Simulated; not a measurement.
# V2P2, PBE +U: a self-consistent calculation at fixed positions

Program: an electronic-structure code (development build), plane waves with its own PAW datasets. The cell is a known structure type with other elements put in, at an estimated volume. It was generated, and needn't be a real material.

## Input

Lengths are in Å, energies in eV and positions fractional. Keys for the starting density, mixing and convergence are left out.

```yaml
crystal:
  lattice:
    - [5.14555826, 2.57277913, 2.57277913]
    - [2.57277913, 5.14555826, 2.57277913]
    - [2.57277913, 2.57277913, 5.14555826]
  symmetry: { detect: false, time_reversal: true }
  atoms:
    - { symbol: V, position: [0.0, 0.0, 0.0], spin: 2.0 }
    - { symbol: V, position: [0.5, 0.5, 0.5], spin: -2.0 }
    - { symbol: P, position: [0.25, 0.25, 0.25] }
    - { symbol: P, position: [0.75, 0.75, 0.75] }
kpoints:
  mp_grid: { grid: [6, 6, 6], shift: [0.0, 0.0, 0.0] }
magnetization:
  spin_polarized: true
scf:
  occupations: { method: fermi_dirac, width: 0.0619 }
hamiltonian:
  pseudopotentials: { kind: paw }
  xc: pbe
  hubbard:
    projectors: all-electron-ortho-atomic
    sites: [{ species: V, l: d, u_eff: 5.26 }]
basis:
  ecutwfc: 420
```

## Result

- Free energy: -7330.3579 eV per cell, -1832.5895 eV per atom (its zero depends on the PAW datasets)
- Energy extrapolated to zero smearing: -7330.3485 eV per cell
- Valence electrons: 36
- k-points at the start of the run: 112
- Spin: collinear
- Total spin moment of the cell: about -0.8 μB

Electrons near each atom are the smooth valence density's integral over a sphere (radii in Å: V 1.40, P 1.39). The spheres may overlap, only waves up to 11 Å⁻¹ are summed, and the values aren't ionic charges. The spin moments are the program's own, from other spheres that don't overlap.

| Atom | Electrons | Spin moment, μB |
|---|---|---|
| V 1 | 11.95 | 2.21 |
| V 2 | 12.02 | -2.57 |
| P 3 | 4.65 | -0.09 |
| P 4 | 4.65 | -0.09 |

Long-wave Fourier components of the smooth valence density, as the integral over the cell of the density times exp(-iG·r), in electrons:

| h k l | d, Å | Re | Im |
|---|---|---|---|
| 1 1 1 | 5.942 | -0.05 | 0.00 |
| 0 0 1 | 3.103 | -0.05 | 0.00 |
| 0 1 0 | 3.103 | -0.06 | 0.00 |
| 1 0 0 | 3.103 | -0.05 | 0.00 |
| 0 1 1 | 2.971 | 12.9 | 0.00 |
| 1 0 1 | 2.971 | 13.0 | 0.00 |
| 1 1 0 | 2.971 | 12.9 | 0.00 |
| 2 2 2 | 2.971 | 13.0 | 0.00 |
| 1 2 1 | 2.573 | 17.0 | 0.00 |
| 2 1 1 | 2.573 | 17.1 | 0.00 |
| 1 1 2 | 2.573 | 17.1 | 0.00 |
| 1 2 2 | 2.361 | -0.14 | 0.00 |
| 2 1 2 | 2.361 | -0.03 | 0.00 |
| 2 2 1 | 2.361 | -0.14 | 0.00 |

This state isn't known to be the ground state.
